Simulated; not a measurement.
# Cd2As2Mg2, r2SCAN: a self-consistent calculation at fixed positions

Program: an electronic-structure code (development build), plane waves with its own PAW datasets. The cell is a known structure type with other elements put in, at an estimated volume. It was generated, and needn't be a real material.

## Input

Lengths are in Å, energies in eV and positions fractional. Keys for the starting density, mixing and convergence are left out.

```yaml
crystal:
  lattice:
    - [4.228484, 0.0, 0.0]
    - [0.0, 4.228484, 0.0]
    - [0.0, 0.0, 6.659249]
  atoms:
    - { symbol: Cd, position: [0.0, 0.0, 0.0] }
    - { symbol: Cd, position: [0.5, 0.5, 0.0] }
    - { symbol: As, position: [0.5, 0.0, 0.665] }
    - { symbol: As, position: [0.0, 0.5, 0.335] }
    - { symbol: Mg, position: [0.5, 0.0, 0.25] }
    - { symbol: Mg, position: [0.0, 0.5, 0.75] }
kpoints:
  mp_grid: { grid: [4, 4, 3], shift: [0.0, 0.0, 0.5] }
magnetization:
  spin_polarized: false
scf:
  occupations: { method: fermi_dirac }
  lower_state_search: "off"
hamiltonian:
  pseudopotentials: { kind: paw }
  xc: r2scan
basis:
  ecutwfc: 500
```

## Result

- Free energy: -30117.3363 eV per cell, -5019.5560 eV per atom (its zero depends on the PAW datasets)
- Energy extrapolated to zero smearing: -30117.2920 eV per cell
- Valence electrons: 90
- k-points at the start of the run: 12
- Spin: not polarised

Electrons near each atom are the smooth valence density's integral over a sphere (radii in Å: Cd 1.40, As 1.40, Mg 1.40). The spheres may overlap, only waves up to 11 Å⁻¹ are summed, and the values aren't ionic charges.

| Atom | Electrons |
|---|---|
| Cd 1 | 18.94 |
| Cd 2 | 18.94 |
| As 3 | 13.91 |
| As 4 | 13.91 |
| Mg 5 | 9.02 |
| Mg 6 | 9.02 |

Long-wave Fourier components of the smooth valence density, as its integral over the cell times exp(-iG·r), in electrons:

| h k l | d, Å | Re | Im |
|---|---|---|---|
| 0 0 1 | 6.659 | 22.5 | 0.00 |
| 0 1 1 | 3.570 | 0.00 | 4.07 |
| 0 1 -1 | 3.570 | 0.00 | -4.07 |
| 1 0 1 | 3.570 | 0.00 | -4.07 |
| 1 0 -1 | 3.570 | 0.00 | 4.07 |
| 0 0 2 | 3.330 | 3.63 | 0.00 |
| 1 1 0 | 2.990 | -7.30 | 0.00 |
| 1 -1 0 | 2.990 | -7.30 | 0.00 |
| 1 1 1 | 2.728 | 34.6 | 0.00 |
| 1 1 -1 | 2.728 | 34.6 | 0.00 |
| 1 -1 1 | 2.728 | 34.6 | 0.00 |
| 1 -1 -1 | 2.728 | 34.6 | 0.00 |
| 0 1 2 | 2.616 | 0.00 | -16.0 |
| 0 1 -2 | 2.616 | 0.00 | 16.0 |

This state isn't known to be the ground state.
